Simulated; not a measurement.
# Y4Na4O7, r2SCAN: a self-consistent calculation at fixed positions

Program: an electronic-structure code (development build), plane waves with its own PAW datasets. The cell is a crystal's, with a point defect. It was generated, and needn't be a real material.

## Input

Lengths are in Å, energies in eV and positions fractional. Keys for the starting density, mixing and convergence are left out.

```yaml
crystal:
  lattice:
    - [-0.113431, 6.712056, 3.387453]
    - [5.000361, -0.024374, 3.372548]
    - [5.085376, -0.083141, -3.28832]
  atoms:
    - { symbol: "Y", position: [0.616796, 0.69621, 0.033363] }
    - { symbol: "Y", position: [0.376554, 0.332105, 0.941171] }
    - { symbol: Na, position: [0.122701, 0.436353, 0.326779] }
    - { symbol: Na, position: [0.891848, 0.579915, 0.679679] }
    - { symbol: "Y", position: [0.111964, 0.943196, 0.774673] }
    - { symbol: "Y", position: [0.90462, 0.041324, 0.196768] }
    - { symbol: O, position: [0.619225, 0.440596, 0.85612] }
    - { symbol: O, position: [0.3683, 0.081105, 0.709356] }
    - { symbol: O, position: [0.367558, 0.581954, 0.145882] }
    - { symbol: Na, position: [0.62613, 0.182863, 0.561062] }
    - { symbol: Na, position: [0.338281, 0.831544, 0.426854] }
    - { symbol: O, position: [0.151306, 0.166307, 0.047344] }
    - { symbol: O, position: [0.118632, 0.681857, 0.580664] }
    - { symbol: O, position: [0.880917, 0.847054, 0.929638] }
    - { symbol: O, position: [0.87304, 0.292275, 0.423391] }
kpoints:
  mp_grid: { grid: [3, 4, 4], shift: [0.5, 0.5, 0.5] }
magnetization:
  spin_polarized: false
scf:
  occupations: { method: fermi_dirac, width: 0.0163 }
  lower_state_search: "off"
hamiltonian:
  pseudopotentials: { kind: paw }
  xc: r2scan
basis:
  ecutwfc: 500
```

## Result

- Free energy: -25395.4132 eV per cell, -1693.0275 eV per atom (its zero depends on the PAW datasets)
- Energy extrapolated to zero smearing: -25395.4132 eV per cell
- Valence electrons: 122
- k-points at the start of the run: 24
- Spin: not polarised

Electrons near each atom are the smooth valence density's integral over a sphere (radii in Å: Y 1.40, Na 1.40, O 0.95). The spheres may overlap, only waves up to 11 Å⁻¹ are summed, and the values aren't ionic charges.

| Atom | Electrons |
|---|---|
| Y 1 | 8.94 |
| Y 2 | 9.01 |
| Na 3 | 8.44 |
| Na 4 | 8.50 |
| Y 5 | 9.05 |
| Y 6 | 8.91 |
| O 7 | 5.71 |
| O 8 | 5.70 |
| O 9 | 5.69 |
| Na 10 | 8.44 |
| Na 11 | 8.52 |
| O 12 | 5.69 |
| O 13 | 5.76 |
| O 14 | 5.69 |
| O 15 | 5.69 |

Long-wave Fourier components of the smooth valence density, as its integral over the cell times exp(-iG·r), in electrons:

| h k l | d, Å | Re | Im |
|---|---|---|---|
| 1 0 0 | 6.681 | 7.11 | -7.76 |
| 1 0 -1 | 5.188 | -5.47 | 5.09 |
| 1 1 0 | 5.128 | 8.08 | 1.18 |
| 0 1 0 | 5.118 | -1.13 | -0.82 |
| 0 0 1 | 5.093 | 3.91 | 7.24 |
| 0 1 1 | 5.042 | -4.06 | 5.28 |
| 1 -1 -1 | 4.066 | 8.81 | 3.45 |
| 1 1 1 | 3.984 | -4.42 | -6.64 |
| 2 0 -1 | 3.523 | -2.54 | -2.04 |
| 2 1 0 | 3.478 | -5.45 | 5.48 |
| 1 -1 0 | 3.468 | 2.02 | -6.01 |
| 1 0 1 | 3.434 | -11.1 | -1.67 |
| 2 0 0 | 3.340 | 0.75 | 3.71 |
| 1 1 -1 | 3.330 | 5.00 | 4.48 |

This state isn't known to be the ground state.
